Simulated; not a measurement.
# Si2Mo2Y, PBE: a self-consistent calculation at fixed positions

Program: an electronic-structure code (development build), plane waves with its own PAW datasets. The cell is a known structure type with other elements put in, then strained and with its atoms displaced. It was generated, and needn't be a real material.

## Input

Lengths are in Å, energies in eV and positions fractional. Keys for the starting density, mixing and convergence are left out.

```yaml
crystal:
  lattice:
    - [-0.003234, 3.979243, -0.005102]
    - [3.98153, -0.003234, 0.009046]
    - [1.977095, 1.994803, -5.303721]
  atoms:
    - { symbol: Si, position: [0.378996, 0.354568, 0.248961] }
    - { symbol: Si, position: [0.59372, 0.626577, 0.745766] }
    - { symbol: Mo, position: [0.789146, 0.228689, 0.45642] }
    - { symbol: Mo, position: [0.278364, 0.75296, 0.505273] }
    - { symbol: "Y", position: [0.018788, 0.006631, 0.982729] }
kpoints:
  mp_grid: { grid: [5, 5, 4], shift: [0.0, 0.0, 0.5] }
magnetization:
  spin_polarized: false
scf:
  occupations: { method: fermi_dirac }
  lower_state_search: "off"
hamiltonian:
  pseudopotentials: { kind: paw }
  xc: pbe
basis:
  ecutwfc: 420
```

## Result

- Free energy: -15032.7318 eV per cell, -3006.5464 eV per atom (its zero depends on the PAW datasets)
- Energy extrapolated to zero smearing: -15032.6707 eV per cell
- Valence electrons: 47
- k-points at the start of the run: 50
- Spin: not polarised

Electrons near each atom are the smooth valence density's integral over a sphere (radii in Å: Si 1.40, Mo 1.40, Y 1.40). The spheres may overlap, only waves up to 11 Å⁻¹ are summed, and the values aren't ionic charges.

| Atom | Electrons |
|---|---|
| Si 1 | 4.28 |
| Si 2 | 4.13 |
| Mo 3 | 13.17 |
| Mo 4 | 13.20 |
| Y 5 | 8.92 |

Long-wave Fourier components of the smooth valence density, as its integral over the cell times exp(-iG·r), in electrons:

| h k l | d, Å | Re | Im |
|---|---|---|---|
| 0 0 1 | 5.306 | -14.2 | -1.82 |
| 0 1 0 | 3.733 | 5.63 | -0.35 |
| 1 0 1 | 3.729 | 6.66 | -0.49 |
| 1 0 0 | 3.723 | 4.33 | -1.18 |
| 0 1 1 | 3.722 | -0.45 | -0.54 |
| 1 -1 0 | 2.817 | -7.20 | 3.58 |
| 1 1 1 | 2.812 | -7.51 | 0.58 |
| 0 0 2 | 2.653 | 15.2 | 3.98 |
| 0 1 -1 | 2.650 | 6.64 | -0.68 |
| 1 0 2 | 2.647 | 2.04 | 0.52 |
| 1 0 -1 | 2.640 | 3.02 | -0.06 |
| 0 1 2 | 2.638 | 10.3 | 2.36 |
| 1 -1 1 | 2.493 | 16.0 | -1.76 |
| 1 1 0 | 2.486 | 16.2 | -2.55 |

This state isn't known to be the ground state.
